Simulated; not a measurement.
# Mg4Te8, PBE with spin-orbit coupling: a self-consistent calculation at fixed positions

Program: an electronic-structure code (development build), plane waves with its own PAW datasets. The cell is a crystal's, with a point defect. It was generated, and needn't be a real material.

## Input

Lengths are in Å, energies in eV and positions fractional. Keys for the starting density, mixing and convergence are left out.

```yaml
crystal:
  lattice:
    - [6.958226, -0.077833, 0.017556]
    - [-0.077833, 7.140183, 0.075522]
    - [0.017556, 0.075522, 7.161794]
  atoms:
    - { symbol: Mg, position: [0.996662, 0.004982, 0.012997] }
    - { symbol: Mg, position: [0.502235, 0.996891, 0.513872] }
    - { symbol: Mg, position: [0.512609, 0.491155, 0.025836] }
    - { symbol: Te, position: [0.984615, 0.493297, 0.501872] }
    - { symbol: Te, position: [0.40556, 0.413531, 0.383926] }
    - { symbol: Te, position: [0.098811, 0.628693, 0.87945] }
    - { symbol: Mg, position: [0.887783, 0.102549, 0.614972] }
    - { symbol: Te, position: [0.601239, 0.896845, 0.111221] }
    - { symbol: Te, position: [0.601674, 0.605215, 0.594992] }
    - { symbol: Te, position: [0.911018, 0.383742, 0.113254] }
    - { symbol: Te, position: [0.084142, 0.900609, 0.378219] }
    - { symbol: Te, position: [0.375446, 0.089327, 0.882413] }
kpoints:
  mp_grid: { grid: [3, 3, 3], shift: [0.5, 0.0, 0.0] }
magnetization:
  noncollinear: true
  spin_orbit: true
scf:
  occupations: { method: gaussian, width: 0.0114 }
hamiltonian:
  pseudopotentials: { kind: paw_fr }
  xc: pbe
basis:
  ecutwfc: 420
```

## Result

- Free energy: -63558.2553 eV per cell, -5296.5213 eV per atom (its zero depends on the PAW datasets)
- Energy extrapolated to zero smearing: -63558.2551 eV per cell
- Valence electrons: 168
- k-points at the start of the run: 14
- Spin: spinor wavefunctions, with every site's spin moment under 0.01 μB

Electrons near each atom are the smooth valence density's integral over a sphere (radii in Å: Mg 1.40, Te 1.40). The spheres may overlap, only waves up to 11 Å⁻¹ are summed, and the values aren't ionic charges.

| Atom | Electrons |
|---|---|
| Mg 1 | 8.95 |
| Mg 2 | 8.80 |
| Mg 3 | 8.80 |
| Te 4 | 14.05 |
| Te 5 | 14.27 |
| Te 6 | 14.11 |
| Mg 7 | 8.93 |
| Te 8 | 14.15 |
| Te 9 | 14.25 |
| Te 10 | 14.14 |
| Te 11 | 14.19 |
| Te 12 | 14.16 |

Long-wave Fourier components of the smooth valence density, as its integral over the cell times exp(-iG·r), in electrons:

| h k l | d, Å | Re | Im |
|---|---|---|---|
| 0 0 1 | 7.160 | -2.20 | -5.78 |
| 0 1 0 | 7.138 | -6.56 | 4.91 |
| 1 0 0 | 6.957 | 3.27 | -0.69 |
| 0 1 1 | 5.110 | 8.01 | -1.44 |
| 1 -1 0 | 5.038 | -3.49 | -4.11 |
| 1 0 1 | 5.003 | 3.96 | -3.53 |
| 0 1 -1 | 5.002 | 13.3 | -3.35 |
| 1 0 -1 | 4.976 | -2.87 | -0.51 |
| 1 1 0 | 4.928 | -4.66 | -3.61 |
| 1 -1 -1 | 4.142 | -14.7 | 7.33 |
| 1 -1 1 | 4.099 | -4.20 | -5.10 |
| 1 1 1 | 4.095 | -6.33 | -6.86 |
| 1 1 -1 | 4.025 | -6.42 | 5.80 |
| 0 0 2 | 3.580 | 44.4 | -1.03 |

This state isn't known to be the ground state.
